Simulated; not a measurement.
# Si4Th2Mn4, a composed functional: a self-consistent calculation at fixed positions

Program: an electronic-structure code (development build), plane waves with its own PAW datasets. The cell is strained, with displaced atoms. It was generated, and needn't be a real material.

## Input

Lengths are in Å, energies in eV and positions fractional. Keys for the starting density, mixing and convergence are left out.

```yaml
crystal:
  lattice:
    - [-0.008973, 7.822068, -0.100611]
    - [3.99856, -0.004487, 0.013862]
    - [1.978929, 2.018987, -5.343245]
  atoms:
    - { symbol: Si, position: [0.184205, 0.384131, 0.242785] }
    - { symbol: Si, position: [0.683506, 0.386791, 0.238089] }
    - { symbol: Si, position: [0.306589, 0.610926, 0.752953] }
    - { symbol: Si, position: [0.820188, 0.588391, 0.752226] }
    - { symbol: Th, position: [0.003154, 0.022476, 0.997879] }
    - { symbol: Th, position: [0.498821, 0.984954, 0.00851] }
    - { symbol: Mn, position: [0.371609, 0.275263, 0.502402] }
    - { symbol: Mn, position: [0.869836, 0.276489, 0.492934] }
    - { symbol: Mn, position: [0.121346, 0.735701, 0.505528] }
    - { symbol: Mn, position: [0.616954, 0.741997, 0.492978] }
kpoints:
  mp_grid: { grid: [3, 5, 4], shift: [0.0, 0.5, 0.0] }
magnetization:
  spin_polarized: false
scf:
  occupations: { method: methfessel_paxton, width: 0.1513 }
  lower_state_search: "off"
hamiltonian:
  pseudopotentials: { kind: paw }
  xc: { exchange: { b88: 0.31, rpbe: 0.69 }, correlation: pbe }
basis:
  ecutwfc: 420
```

## Result

- Free energy: -44699.6290 eV per cell, -4469.9629 eV per atom (its zero depends on the PAW datasets)
- Energy extrapolated to zero smearing: -44699.6268 eV per cell
- Valence electrons: 100
- k-points at the start of the run: 31
- Spin: not polarised

Electrons near each atom are the smooth valence density's integral over a sphere (radii in Å: Si 1.40, Th 1.40, Mn 1.40). The spheres may overlap, only waves up to 11 Å⁻¹ are summed, and the values aren't ionic charges.

| Atom | Electrons |
|---|---|
| Si 1 | 3.76 |
| Si 2 | 3.80 |
| Si 3 | 3.85 |
| Si 4 | 3.82 |
| Th 5 | 8.60 |
| Th 6 | 8.57 |
| Mn 7 | 14.84 |
| Mn 8 | 14.80 |
| Mn 9 | 14.86 |
| Mn 10 | 14.76 |

Long-wave Fourier components of the smooth valence density, as its integral over the cell times exp(-iG·r), in electrons:

| h k l | d, Å | Re | Im |
|---|---|---|---|
| 1 0 0 | 7.282 | -0.12 | -0.56 |
| 0 0 1 | 5.324 | -36.3 | -0.83 |
| 1 0 1 | 5.323 | 1.71 | 1.02 |
| 0 1 0 | 3.752 | 0.00 | -0.31 |
| 0 1 1 | 3.735 | 11.7 | -1.02 |
| 1 0 -1 | 3.701 | -0.90 | -0.69 |
| 2 0 1 | 3.701 | 5.48 | -0.63 |
| 2 0 0 | 3.641 | 6.56 | -0.20 |
| 1 -1 0 | 3.524 | -1.01 | 1.37 |
| 1 1 1 | 3.511 | -1.11 | -0.94 |
| 1 1 0 | 3.173 | -0.07 | -1.10 |
| 1 -1 -1 | 3.162 | -0.42 | 0.64 |
| 1 0 2 | 2.860 | -2.25 | -0.08 |
| 2 -1 0 | 2.799 | -29.5 | -4.43 |

This state isn't known to be the ground state.
